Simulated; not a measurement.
# Pd4P4S4, a composed functional: a self-consistent calculation at fixed positions

Program: an electronic-structure code (development build), plane waves with its own PAW datasets. The cell is a slab in vacuum. It was generated, and needn't be a real material.

## Input

Lengths are in Å, energies in eV and positions fractional. Keys for the starting density, mixing and convergence are left out.

```yaml
crystal:
  lattice:
    - [8.437473, 0.0, 0.0]
    - [-4.205266, -7.397947, 0.0]
    - [0.0, 0.0, 13.640677]
  atoms:
    - { symbol: Pd, position: [0.253679, 0.764153, 0.184839] }
    - { symbol: Pd, position: [0.752218, 0.258965, 0.18975] }
    - { symbol: Pd, position: [0.245904, 0.259263, 0.184094] }
    - { symbol: Pd, position: [0.733451, 0.742607, 0.183987] }
    - { symbol: P, position: [0.569313, 0.437523, 0.134181] }
    - { symbol: P, position: [0.922528, 0.852447, 0.022106] }
    - { symbol: P, position: [0.658434, 0.085009, 0.031943] }
    - { symbol: P, position: [0.13898, 0.351823, 0.017965] }
    - { symbol: S, position: [0.89362, 0.100424, 0.235623] }
    - { symbol: S, position: [0.206644, 0.013373, 0.074305] }
    - { symbol: S, position: [0.479835, 0.803053, 0.093205] }
    - { symbol: S, position: [0.996943, 0.502448, 0.090226] }
kpoints:
  mp_grid: { grid: [3, 3, 1], shift: [0.0, 0.5, 0.0] }
magnetization:
  spin_polarized: false
scf:
  occupations: { method: fermi_dirac }
  lower_state_search: "off"
hamiltonian:
  pseudopotentials: { kind: paw }
  xc: { exchange: { rpw86: 0.73, slater: 0.27 }, correlation: pbe }
basis:
  ecutwfc: 420
```

## Result

- Free energy: -34429.2849 eV per cell, -2869.1071 eV per atom (its zero depends on the PAW datasets)
- Energy extrapolated to zero smearing: -34429.1179 eV per cell
- Valence electrons: 116
- k-points at the start of the run: 5
- Spin: not polarised

Electrons near each atom are the smooth valence density's integral over a sphere (radii in Å: Pd 1.40, P 1.39, S 1.32). The spheres may overlap, only waves up to 11 Å⁻¹ are summed, and the values aren't ionic charges.

| Atom | Electrons |
|---|---|
| Pd 1 | 17.18 |
| Pd 2 | 17.18 |
| Pd 3 | 17.05 |
| Pd 4 | 17.05 |
| P 5 | 4.20 |
| P 6 | 4.07 |
| P 7 | 4.06 |
| P 8 | 3.92 |
| S 9 | 5.17 |
| S 10 | 5.17 |
| S 11 | 5.33 |
| S 12 | 5.11 |

Long-wave Fourier components of the smooth valence density, as its integral over the cell times exp(-iG·r), in electrons:

| h k l | d, Å | Re | Im |
|---|---|---|---|
| 0 0 1 | 13.641 | 60.2 | -84.8 |
| 0 1 0 | 7.398 | 4.48 | -2.32 |
| 1 0 0 | 7.335 | 4.39 | 1.67 |
| 1 -1 0 | 7.324 | -0.44 | 6.31 |
| 0 0 2 | 6.820 | -31.9 | -69.3 |
| 0 1 1 | 6.503 | 0.14 | -0.57 |
| 0 1 -1 | 6.503 | 4.59 | 2.33 |
| 1 0 1 | 6.460 | 5.13 | -2.66 |
| 1 0 -1 | 6.460 | -0.17 | -0.96 |
| 1 -1 1 | 6.452 | 3.00 | 2.04 |
| 1 -1 -1 | 6.452 | -5.07 | 1.84 |
| 0 1 2 | 5.014 | 3.54 | 4.49 |
| 0 1 -2 | 5.014 | -0.48 | 2.10 |
| 1 0 2 | 4.995 | 0.21 | -2.67 |

This state isn't known to be the ground state.
